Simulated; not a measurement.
# F6CdTi, PBE +U: a self-consistent calculation at fixed positions

Program: an electronic-structure code (development build), plane waves with its own PAW datasets. The cell is a known structure type with other elements put in, at an estimated volume. It was generated, and needn't be a real material.

## Input

Lengths are in Å, energies in eV and positions fractional. Keys for the starting density, mixing and convergence are left out.

```yaml
crystal:
  lattice:
    - [5.123606, 0.0, 0.0]
    - [-2.561803, 4.437174, 0.0]
    - [-2.561803, 1.479058, 4.837844]
  atoms:
    - { symbol: F, position: [0.25, 0.083, 0.751] }
    - { symbol: F, position: [0.917, 0.416, 0.751] }
    - { symbol: F, position: [0.584, 0.75, 0.751] }
    - { symbol: F, position: [0.75, 0.917, 0.249] }
    - { symbol: F, position: [0.083, 0.584, 0.249] }
    - { symbol: F, position: [0.416, 0.25, 0.249] }
    - { symbol: Cd, position: [0.5, 0.5, 0.5] }
    - { symbol: Ti, position: [0.0, 0.0, 0.0] }
kpoints:
  mp_grid: { grid: [4, 4, 4], shift: [0.0, 0.0, 0.5] }
magnetization:
  spin_polarized: false
scf:
  occupations: { method: fermi_dirac }
hamiltonian:
  pseudopotentials: { kind: paw }
  xc: pbe
  hubbard:
    projectors: atomic
    sites: [{ species: Ti, l: d, u_eff: 1.62 }]
    double_counting: amf
basis:
  ecutwfc: 420
```

## Result

- Free energy: -15608.8427 eV per cell, -1951.1053 eV per atom (its zero depends on the PAW datasets)
- Energy extrapolated to zero smearing: -15608.8427 eV per cell
- Valence electrons: 74
- k-points at the start of the run: 12
- Spin: not polarised

Electrons near each atom are the smooth valence density's integral over a sphere (radii in Å: F 0.96, Cd 1.40, Ti 1.40). The spheres may overlap, only waves up to 11 Å⁻¹ are summed, and the values aren't ionic charges.

| Atom | Electrons |
|---|---|
| F 1 | 6.67 |
| F 2 | 6.67 |
| F 3 | 6.67 |
| F 4 | 6.67 |
| F 5 | 6.67 |
| F 6 | 6.67 |
| Cd 7 | 19.02 |
| Ti 8 | 10.67 |

Eigenvalues of the Hubbard occupation matrices (for one spin):

- Ti 8 3d: 0.23 0.23 0.23 0.40 0.40

Long-wave Fourier components of the smooth valence density, as its integral over the cell times exp(-iG·r), in electrons:

| h k l | d, Å | Re | Im |
|---|---|---|---|
| 0 0 1 | 4.838 | -7.26 | 0.00 |
| 0 1 0 | 4.243 | -7.27 | 0.00 |
| 1 0 0 | 4.243 | -7.27 | 0.00 |
| 1 -1 -1 | 4.243 | -7.27 | 0.00 |
| 0 1 1 | 3.786 | 23.3 | 0.00 |
| 1 0 -1 | 3.786 | 23.3 | 0.00 |
| 1 -1 0 | 3.786 | 23.3 | 0.00 |
| 0 1 -1 | 2.809 | 19.5 | 0.00 |
| 1 0 1 | 2.809 | 19.5 | 0.00 |
| 1 -1 -2 | 2.809 | 19.5 | 0.00 |
| 1 1 0 | 2.562 | 3.37 | 0.00 |
| 1 -2 -1 | 2.562 | 3.37 | 0.00 |
| 2 -1 -1 | 2.562 | 3.37 | 0.00 |
| 0 1 2 | 2.429 | -5.66 | 0.00 |

This state isn't known to be the ground state.
